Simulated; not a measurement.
# TmPd2Ga2, a composed functional +U: a self-consistent calculation at fixed positions

Program: an electronic-structure code (development build), plane waves with its own PAW datasets. The cell is a known structure type with other elements put in, at an estimated volume. It was generated, and needn't be a real material.

## Input

Lengths are in Å, energies in eV and positions fractional. Keys for the starting density, mixing and convergence are left out.

```yaml
crystal:
  lattice:
    - [0.0, 4.12850246, 0.0]
    - [4.12850246, 0.0, 0.0]
    - [2.06425123, 2.06425123, -5.09772614]
  atoms:
    - { symbol: Tm, position: [0.0, 0.0, 0.0] }
    - { symbol: Pd, position: [0.75, 0.25, 0.5] }
    - { symbol: Pd, position: [0.25, 0.75, 0.5] }
    - { symbol: Ga, position: [0.3814, 0.3814, 0.2372] }
    - { symbol: Ga, position: [0.6186, 0.6186, 0.7628] }
kpoints:
  mp_grid: { grid: [5, 5, 4], shift: [0.0, 0.0, 0.5] }
magnetization:
  spin_polarized: false
scf:
  occupations: { method: fermi_dirac }
hamiltonian:
  pseudopotentials: { kind: paw }
  xc:
    exchange: { pbe: { weight: 1.0, kappa: 1.259, mu: 0.2441 } }
    correlation: pbesol
  hubbard:
    projectors: all-electron-ortho-atomic
    sites: [{ species: Tm, l: f, u_eff: 2.49 }]
basis:
  ecutwfc: 420
```

## Result

- Free energy: -34592.1269 eV per cell, -6918.4254 eV per atom (its zero depends on the PAW datasets)
- Energy extrapolated to zero smearing: -34592.0185 eV per cell
- Valence electrons: 85
- k-points at the start of the run: 50 (the crystal's symmetry wasn't imposed)
- Spin: not polarised

Electrons near each atom are the smooth valence density's integral over a sphere (radii in Å: Tm 1.40, Pd 1.40, Ga 1.40). The spheres may overlap, only waves up to 11 Å⁻¹ are summed, and the values aren't ionic charges.

| Atom | Electrons |
|---|---|
| Tm 1 | 20.92 |
| Pd 2 | 17.57 |
| Pd 3 | 17.57 |
| Ga 4 | 12.50 |
| Ga 5 | 12.50 |

Eigenvalues of the Hubbard occupation matrices (for one spin):

- Tm 1 4f: 0.46 0.98 0.99 0.99 0.99 0.99 1.00

Long-wave Fourier components of the smooth valence density, as its integral over the cell times exp(-iG·r), in electrons:

| h k l | d, Å | Re | Im |
|---|---|---|---|
| 0 0 1 | 5.098 | -9.23 | 0.00 |
| 0 1 0 | 3.827 | 2.78 | 0.00 |
| 0 1 1 | 3.827 | 2.78 | 0.00 |
| 1 0 0 | 3.827 | 2.78 | 0.00 |
| 1 0 1 | 3.827 | 2.78 | 0.00 |
| 1 1 1 | 2.919 | 10.7 | 0.00 |
| 1 -1 0 | 2.919 | 10.7 | 0.00 |
| 0 1 2 | 2.624 | 24.9 | 0.00 |
| 0 1 -1 | 2.624 | 24.9 | 0.00 |
| 1 0 2 | 2.624 | 24.9 | 0.00 |
| 1 0 -1 | 2.624 | 24.9 | 0.00 |
| 0 0 2 | 2.549 | 18.0 | 0.00 |
| 1 1 0 | 2.533 | 35.5 | 0.00 |
| 1 1 2 | 2.533 | 35.5 | 0.00 |

This state isn't known to be the ground state.
